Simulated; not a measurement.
# C2Ir2Ba, PBE: a self-consistent calculation at fixed positions

Program: an electronic-structure code (development build), plane waves with its own PAW datasets. The cell is a known structure type with other elements put in, at an estimated volume. It was generated, and needn't be a real material.

## Input

Lengths are in Å, energies in eV and positions fractional. Keys for the starting density, mixing and convergence are left out.

```yaml
crystal:
  lattice:
    - [0.0, 3.65679012, 0.0]
    - [3.65679012, 0.0, 0.0]
    - [1.82839506, 1.82839506, -5.82528799]
  atoms:
    - { symbol: C, position: [0.3523, 0.3523, 0.2954] }
    - { symbol: C, position: [0.6477, 0.6477, 0.7046] }
    - { symbol: Ir, position: [0.75, 0.25, 0.5], spin: 1, spin_axis: [0.29435, -0.78796, 0.54081] }
    - { symbol: Ir, position: [0.25, 0.75, 0.5], spin: 1, spin_axis: [0.05697, 0.99837, 0.0029] }
    - { symbol: Ba, position: [0.0, 0.0, 0.0] }
kpoints:
  mp_grid: { grid: [5, 5, 3], shift: [0.5, 0.5, 0.5] }
magnetization:
  noncollinear: true
  spin_orbit: false
scf:
  occupations: { method: fermi_dirac }
hamiltonian:
  pseudopotentials: { kind: paw }
  xc: pbe
basis:
  ecutwfc: 420
```

## Result

- Free energy: -30320.5130 eV per cell, -6064.1026 eV per atom (its zero depends on the PAW datasets)
- Energy extrapolated to zero smearing: -30320.4931 eV per cell
- Valence electrons: 52
- k-points at the start of the run: 24
- Spin: spinor wavefunctions, with every site's spin moment under 0.01 μB

Electrons near each atom are the smooth valence density's integral over a sphere (radii in Å: C 1.06, Ir 1.40, Ba 1.40). The spheres may overlap, only waves up to 11 Å⁻¹ are summed, and the values aren't ionic charges.

| Atom | Electrons |
|---|---|
| C 1 | 3.70 |
| C 2 | 3.70 |
| Ir 3 | 16.45 |
| Ir 4 | 16.45 |
| Ba 5 | 7.44 |

Long-wave Fourier components of the smooth valence density, as its integral over the cell times exp(-iG·r), in electrons:

| h k l | d, Å | Re | Im |
|---|---|---|---|
| 0 0 1 | 5.825 | -23.8 | 0.00 |
| 0 1 0 | 3.489 | 1.10 | 0.00 |
| 0 1 1 | 3.489 | 1.10 | 0.00 |
| 1 0 0 | 3.489 | 1.10 | 0.00 |
| 1 0 1 | 3.489 | 1.10 | 0.00 |
| 0 0 2 | 2.913 | 18.5 | 0.00 |
| 0 1 2 | 2.662 | 6.25 | 0.00 |
| 0 1 -1 | 2.662 | 6.25 | 0.00 |
| 1 0 2 | 2.662 | 6.25 | 0.00 |
| 1 0 -1 | 2.662 | 6.25 | 0.00 |
| 1 1 1 | 2.586 | -10.5 | 0.00 |
| 1 -1 0 | 2.586 | -10.5 | 0.00 |
| 1 1 0 | 2.363 | 16.1 | 0.00 |
| 1 1 2 | 2.363 | 16.1 | 0.00 |

This state isn't known to be the ground state.
